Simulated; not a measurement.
# Cs2Se6Tb2Zn2, PBE: a self-consistent calculation at fixed positions

Program: an electronic-structure code (development build), plane waves with its own PAW datasets. The cell is disordered. It was generated, and needn't be a real material.

## Input

Lengths are in Å, energies in eV and positions fractional. Keys for the starting density, mixing and convergence are left out.

```yaml
crystal:
  lattice:
    - [7.679298, -2.095746, -0.035394]
    - [-0.338907, 6.496505, -0.641101]
    - [1.097679, 0.65283, 7.92244]
  atoms:
    - { symbol: Cs, position: [0.162114, 0.421779, 0.393168] }
    - { symbol: Cs, position: [0.529716, 0.467791, 0.955047] }
    - { symbol: Se, position: [0.721593, 0.308711, 0.279885] }
    - { symbol: Se, position: [0.384742, 0.039116, 0.321706] }
    - { symbol: Tb, position: [0.967819, 0.810225, 0.683883] }
    - { symbol: Tb, position: [0.480266, 0.93988, 0.68325] }
    - { symbol: Se, position: [0.597373, 0.560548, 0.500064] }
    - { symbol: Se, position: [0.790558, 0.963494, 0.395368] }
    - { symbol: Se, position: [0.933214, 0.709311, 0.197268] }
    - { symbol: Se, position: [0.812467, 0.122806, 0.917059] }
    - { symbol: Zn, position: [0.199783, 0.967428, 0.989237] }
    - { symbol: Zn, position: [0.112574, 0.456486, 0.832738] }
kpoints:
  mp_grid: { grid: [3, 3, 3], shift: [0.0, 0.5, 0.5] }
magnetization:
  spin_polarized: false
scf:
  occupations: { method: fermi_dirac }
  lower_state_search: "off"
hamiltonian:
  pseudopotentials: { kind: paw }
  xc: pbe
basis:
  ecutwfc: 420
```

## Result

- Free energy: -70676.0081 eV per cell, -5889.6673 eV per atom (its zero depends on the PAW datasets)
- Energy extrapolated to zero smearing: -70675.0658 eV per cell
- Valence electrons: 176
- k-points at the start of the run: 14
- Spin: not polarised

Electrons near each atom are the smooth valence density's integral over a sphere (radii in Å: Cs 1.40, Se 1.40, Tb 1.40, Zn 1.40). The spheres may overlap, only waves up to 11 Å⁻¹ are summed, and the values aren't ionic charges.

| Atom | Electrons |
|---|---|
| Cs 1 | 6.70 |
| Cs 2 | 6.69 |
| Se 3 | 14.80 |
| Se 4 | 14.86 |
| Tb 5 | 16.76 |
| Tb 6 | 16.76 |
| Se 7 | 14.90 |
| Se 8 | 14.88 |
| Se 9 | 14.88 |
| Se 10 | 14.86 |
| Zn 11 | 10.98 |
| Zn 12 | 10.95 |

Long-wave Fourier components of the smooth valence density, as its integral over the cell times exp(-iG·r), in electrons:

| h k l | d, Å | Re | Im |
|---|---|---|---|
| 0 0 1 | 7.979 | -14.2 | -4.66 |
| 1 0 0 | 7.524 | 5.44 | 26.2 |
| 0 1 0 | 6.212 | 25.4 | 11.7 |
| 1 0 1 | 5.783 | 36.3 | -9.19 |
| 1 -1 0 | 5.746 | -8.69 | -17.7 |
| 1 0 -1 | 5.210 | 7.54 | -16.4 |
| 0 1 1 | 4.927 | -12.9 | -9.34 |
| 0 1 -1 | 4.877 | 13.8 | -18.5 |
| 1 -1 1 | 4.825 | -33.6 | -1.65 |
| 1 -1 -1 | 4.516 | 12.7 | -3.08 |
| 1 1 0 | 4.193 | -0.87 | 14.3 |
| 0 0 2 | 3.990 | -16.4 | 26.1 |
| 1 1 1 | 3.816 | 13.3 | -0.64 |
| 2 -1 0 | 3.780 | -1.26 | 9.63 |

This state isn't known to be the ground state.
